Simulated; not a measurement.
# WRb2Br6, r2SCAN: a self-consistent calculation at fixed positions

Program: an electronic-structure code (development build), plane waves with its own PAW datasets. The cell is a known structure type with other elements put in, at an estimated volume. It was generated, and needn't be a real material.

## Input

Lengths are in Å, energies in eV and positions fractional. Keys for the starting density, mixing and convergence are left out.

```yaml
crystal:
  lattice:
    - [0.0, 5.309452, 5.309452]
    - [5.309452, 0.0, 5.309452]
    - [5.309452, 5.309452, 0.0]
  atoms:
    - { symbol: W, position: [0.0, 0.0, 0.0] }
    - { symbol: Rb, position: [0.25, 0.25, 0.25] }
    - { symbol: Rb, position: [0.75, 0.75, 0.75] }
    - { symbol: Br, position: [0.2312, 0.7688, 0.7688] }
    - { symbol: Br, position: [0.7688, 0.2312, 0.7688] }
    - { symbol: Br, position: [0.7688, 0.2312, 0.2312] }
    - { symbol: Br, position: [0.2312, 0.7688, 0.2312] }
    - { symbol: Br, position: [0.7688, 0.7688, 0.2312] }
    - { symbol: Br, position: [0.2312, 0.2312, 0.7688] }
kpoints:
  mp_grid: { grid: [3, 3, 3], shift: [0.0, 0.0, 0.0] }
magnetization:
  spin_polarized: false
scf:
  occupations: { method: fermi_dirac }
  lower_state_search: "off"
hamiltonian:
  pseudopotentials: { kind: paw }
  xc: r2scan
basis:
  ecutwfc: 500
```

## Result

- Free energy: -33721.0182 eV per cell, -3746.7798 eV per atom (its zero depends on the PAW datasets)
- Energy extrapolated to zero smearing: -33720.8773 eV per cell
- Valence electrons: 74
- k-points at the start of the run: 4
- Spin: not polarised

Electrons near each atom are the smooth valence density's integral over a sphere (radii in Å: W 1.40, Rb 1.40, Br 1.40). The spheres may overlap, only waves up to 11 Å⁻¹ are summed, and the values aren't ionic charges.

| Atom | Electrons |
|---|---|
| W 1 | 12.52 |
| Rb 2 | 7.43 |
| Rb 3 | 7.43 |
| Br 4 | 6.19 |
| Br 5 | 6.19 |
| Br 6 | 6.19 |
| Br 7 | 6.19 |
| Br 8 | 6.19 |
| Br 9 | 6.19 |

Long-wave Fourier components of the smooth valence density, as its integral over the cell times exp(-iG·r), in electrons:

| h k l | d, Å | Re | Im |
|---|---|---|---|
| 0 0 1 | 6.131 | 15.7 | 0.00 |
| 0 1 0 | 6.131 | 15.7 | 0.00 |
| 1 0 0 | 6.131 | 15.7 | 0.00 |
| 1 1 1 | 6.131 | 15.7 | 0.00 |
| 0 1 1 | 5.309 | 8.63 | 0.00 |
| 1 0 1 | 5.309 | 8.63 | 0.00 |
| 1 1 0 | 5.309 | 8.63 | 0.00 |
| 0 1 -1 | 3.754 | 11.8 | 0.00 |
| 1 0 -1 | 3.754 | 11.8 | 0.00 |
| 1 1 2 | 3.754 | 11.8 | 0.00 |
| 1 2 1 | 3.754 | 11.8 | 0.00 |
| 1 -1 0 | 3.754 | 11.8 | 0.00 |
| 2 1 1 | 3.754 | 11.8 | 0.00 |
| 0 1 2 | 3.202 | 7.05 | 0.00 |

This state isn't known to be the ground state.
